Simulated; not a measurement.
# BiRbO6Li6, PBEsol: a self-consistent calculation at fixed positions

Program: an electronic-structure code (development build), plane waves with its own PAW datasets. The cell is a known structure type with other elements put in, at an estimated volume. It was generated, and needn't be a real material.

## Input

Lengths are in Å, energies in eV and positions fractional. Keys for the starting density, mixing and convergence are left out.

```yaml
crystal:
  lattice:
    - [4.231416, 2.443009, 2.444859]
    - [-4.231416, 2.443009, 2.444859]
    - [0.0, -4.886018, 2.444859]
  atoms:
    - { symbol: Bi, position: [0.0, 0.0, 0.0] }
    - { symbol: Rb, position: [0.5, 0.5, 0.5] }
    - { symbol: O, position: [0.2781, 0.9103, 0.2781] }
    - { symbol: O, position: [0.2781, 0.2781, 0.9103] }
    - { symbol: O, position: [0.9103, 0.2781, 0.2781] }
    - { symbol: O, position: [0.7219, 0.0897, 0.7219] }
    - { symbol: O, position: [0.0897, 0.7219, 0.7219] }
    - { symbol: O, position: [0.7219, 0.7219, 0.0897] }
    - { symbol: Li, position: [0.6549, 0.3451, 0.0] }
    - { symbol: Li, position: [0.0, 0.6549, 0.3451] }
    - { symbol: Li, position: [0.3451, 0.0, 0.6549] }
    - { symbol: Li, position: [0.3451, 0.6549, 0.0] }
    - { symbol: Li, position: [0.0, 0.3451, 0.6549] }
    - { symbol: Li, position: [0.6549, 0.0, 0.3451] }
kpoints:
  mp_grid: { grid: [4, 4, 4], shift: [0.0, 0.0, 0.0] }
magnetization:
  spin_polarized: false
scf:
  occupations: { method: fermi_dirac }
  lower_state_search: "off"
hamiltonian:
  pseudopotentials: { kind: paw }
  xc: pbesol
basis:
  ecutwfc: 420
```

## Result

- Free energy: -20050.9046 eV per cell, -1432.2075 eV per atom (its zero depends on the PAW datasets)
- Energy extrapolated to zero smearing: -20050.9045 eV per cell
- Valence electrons: 78
- k-points at the start of the run: 13
- Spin: not polarised

Electrons near each atom are the smooth valence density's integral over a sphere (radii in Å: Bi 1.40, Rb 1.40, O 0.95, Li 1.40). The spheres may overlap, only waves up to 11 Å⁻¹ are summed, and the values aren't ionic charges.

| Atom | Electrons |
|---|---|
| Bi 1 | 13.13 |
| Rb 2 | 7.50 |
| O 3 | 5.67 |
| O 4 | 5.67 |
| O 5 | 5.67 |
| O 6 | 5.67 |
| O 7 | 5.67 |
| O 8 | 5.67 |
| Li 9 | 3.75 |
| Li 10 | 3.75 |
| Li 11 | 3.75 |
| Li 12 | 3.75 |
| Li 13 | 3.75 |
| Li 14 | 3.75 |

Long-wave Fourier components of the smooth valence density, as its integral over the cell times exp(-iG·r), in electrons:

| h k l | d, Å | Re | Im |
|---|---|---|---|
| 0 0 1 | 5.184 | 9.84 | 0.00 |
| 0 1 0 | 5.184 | 9.84 | 0.00 |
| 1 0 0 | 5.184 | 9.84 | 0.00 |
| 0 1 -1 | 4.231 | 5.71 | 0.00 |
| 1 0 -1 | 4.231 | 5.71 | 0.00 |
| 1 -1 0 | 4.231 | 5.71 | 0.00 |
| 0 1 1 | 3.280 | 10.8 | 0.00 |
| 1 0 1 | 3.280 | 10.8 | 0.00 |
| 1 1 0 | 3.280 | 10.8 | 0.00 |
| 1 1 -1 | 3.278 | 15.3 | 0.00 |
| 1 -1 1 | 3.278 | 15.3 | 0.00 |
| 1 -1 -1 | 3.278 | 15.3 | 0.00 |
| 0 0 2 | 2.592 | -0.92 | 0.00 |
| 0 2 0 | 2.592 | -0.92 | 0.00 |

This state isn't known to be the ground state.
